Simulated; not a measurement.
# Pr4O8, a composed functional: a self-consistent calculation at fixed positions

Program: an electronic-structure code (development build), plane waves with its own PAW datasets. The cell is a slab in vacuum. It was generated, and needn't be a real material.

## Input

Lengths are in Å, energies in eV and positions fractional. Keys for the starting density, mixing and convergence are left out.

```yaml
crystal:
  lattice:
    - [3.719093, 0.0, 0.0]
    - [1.889515, 3.393691, 0.0]
    - [0.0, 0.0, 28.19805782]
  atoms:
    - { symbol: Pr, position: [0.180136, 0.20177, 0.33100328] }
    - { symbol: Pr, position: [0.470759, 0.534803, 0.44234695] }
    - { symbol: Pr, position: [0.829439, 0.845388, 0.55627256] }
    - { symbol: Pr, position: [0.164323, 0.199959, 0.66900893] }
    - { symbol: O, position: [0.508167, 0.502631, 0.35594062] }
    - { symbol: O, position: [0.842813, 0.863783, 0.4727615] }
    - { symbol: O, position: [0.133158, 0.197693, 0.58186404] }
    - { symbol: O, position: [0.480441, 0.52576, 0.6985608] }
    - { symbol: O, position: [0.834527, 0.838245, 0.3014392] }
    - { symbol: O, position: [0.150846, 0.155541, 0.41876772] }
    - { symbol: O, position: [0.49357, 0.495761, 0.52579189] }
    - { symbol: O, position: [0.802806, 0.880207, 0.64231469] }
kpoints:
  mp_grid: { grid: [6, 5, 1], shift: [0.0, 0.5, 0.0] }
magnetization:
  spin_polarized: false
scf:
  occupations: { method: fermi_dirac }
  lower_state_search: standard
hamiltonian:
  pseudopotentials: { kind: paw }
  xc: { exchange: r2scan, correlation: pbe }
efield:
  axis: 3
  dipole_correction: true
  amplitude: 0.234
basis:
  ecutwfc: 500
```

## Result

- Free energy: -32355.6191 eV per cell, -2696.3016 eV per atom (its zero depends on the PAW datasets)
- Energy extrapolated to zero smearing: -32355.2648 eV per cell
- Valence electrons: 100
- k-points at the start of the run: 16
- Spin: not polarised

Electrons near each atom are the smooth valence density's integral over a sphere (radii in Å: Pr 1.40, O 0.95). The spheres may overlap, only waves up to 11 Å⁻¹ are summed, and the values aren't ionic charges.

| Atom | Electrons |
|---|---|
| Pr 1 | 10.44 |
| Pr 2 | 10.48 |
| Pr 3 | 10.43 |
| Pr 4 | 10.41 |
| O 5 | 5.74 |
| O 6 | 5.71 |
| O 7 | 5.72 |
| O 8 | 5.64 |
| O 9 | 5.64 |
| O 10 | 5.73 |
| O 11 | 5.70 |
| O 12 | 5.72 |

Long-wave Fourier components of the smooth valence density, as its integral over the cell times exp(-iG·r), in electrons:

| h k l | d, Å | Re | Im |
|---|---|---|---|
| 0 0 1 | 28.198 | -70.1 | -0.21 |
| 0 0 2 | 14.099 | 10.9 | 0.22 |
| 0 0 3 | 9.399 | 21.7 | -0.08 |
| 0 0 4 | 7.050 | -10.1 | 0.01 |
| 0 0 5 | 5.640 | -13.8 | -0.12 |
| 0 0 6 | 4.700 | 13.8 | 0.29 |
| 0 0 7 | 4.028 | 8.95 | -0.29 |
| 0 0 8 | 3.525 | -26.9 | -0.02 |
| 0 1 0 | 3.394 | 0.28 | -2.22 |
| 0 1 1 | 3.369 | 0.24 | 1.21 |
| 0 1 -1 | 3.369 | -0.29 | -1.15 |
| 0 1 2 | 3.300 | 0.78 | -1.23 |
| 0 1 -2 | 3.300 | -2.93 | 11.9 |
| 1 1 0 | 3.274 | -0.31 | 0.91 |

This state isn't known to be the ground state.
